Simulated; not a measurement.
# S2, r2SCAN: a self-consistent calculation at fixed positions

Program: an electronic-structure code (development build), plane waves with its own PAW datasets. The system is an isolated atom, molecule or cluster in a periodic box.

## Input

Lengths are in Å, energies in eV and positions fractional. Keys for the starting density, mixing and convergence are left out.

```yaml
crystal:
  lattice:
    - [10.820396, 0.0, 0.0]
    - [0.0, 11.909259, 0.0]
    - [0.0, 0.0, 9.618588]
  atoms:
    - { symbol: S, position: [0.763494, 0.955452, 0.866652] }
    - { symbol: S, position: [0.93471, 0.007739, 0.849498] }
kpoints:
  mp_grid: { grid: [1, 1, 1], shift: [0.0, 0.0, 0.0] }
magnetization:
  spin_polarized: false
scf:
  occupations: { method: gaussian, width: 0.0219 }
  lower_state_search: "off"
hamiltonian:
  pseudopotentials: { kind: paw }
  xc: r2scan
basis:
  ecutwfc: 500
```

## Result

- Free energy: -1809.5858 eV per cell, -904.7929 eV per atom (its zero depends on the PAW datasets)
- Energy extrapolated to zero smearing: -1809.5734 eV per cell
- Valence electrons: 12
- k-points at the start of the run: 1
- Spin: not polarised

Electrons near each atom are the smooth valence density's integral over a sphere (radii in Å: S 1.32). The spheres may overlap, only waves up to 11 Å⁻¹ are summed, and the values aren't ionic charges.

| Atom | Electrons |
|---|---|
| S 1 | 5.24 |
| S 2 | 5.24 |

Long-wave Fourier components of the smooth valence density, as its integral over the cell times exp(-iG·r), in electrons:

| h k l | d, Å | Re | Im |
|---|---|---|---|
| 0 1 0 | 11.909 | 11.1 | 1.29 |
| 1 0 0 | 10.820 | 5.63 | 7.84 |
| 0 0 1 | 9.619 | 6.89 | 8.53 |
| 1 1 0 | 8.008 | 3.95 | 7.11 |
| 1 -1 0 | 8.008 | 6.63 | 7.29 |
| 0 1 1 | 7.483 | 5.50 | 8.72 |
| 0 1 -1 | 7.483 | 7.23 | -7.10 |
| 1 0 1 | 7.189 | -2.42 | 8.78 |
| 1 0 -1 | 7.189 | 8.55 | 0.48 |
| 1 1 1 | 6.154 | -2.92 | 7.21 |
| 1 1 -1 | 6.154 | 7.01 | 1.22 |
| 1 -1 1 | 6.154 | -1.41 | 9.10 |
| 1 -1 -1 | 6.154 | 8.82 | -0.52 |
| 0 2 0 | 5.955 | 8.81 | 2.07 |

This state isn't known to be the ground state.
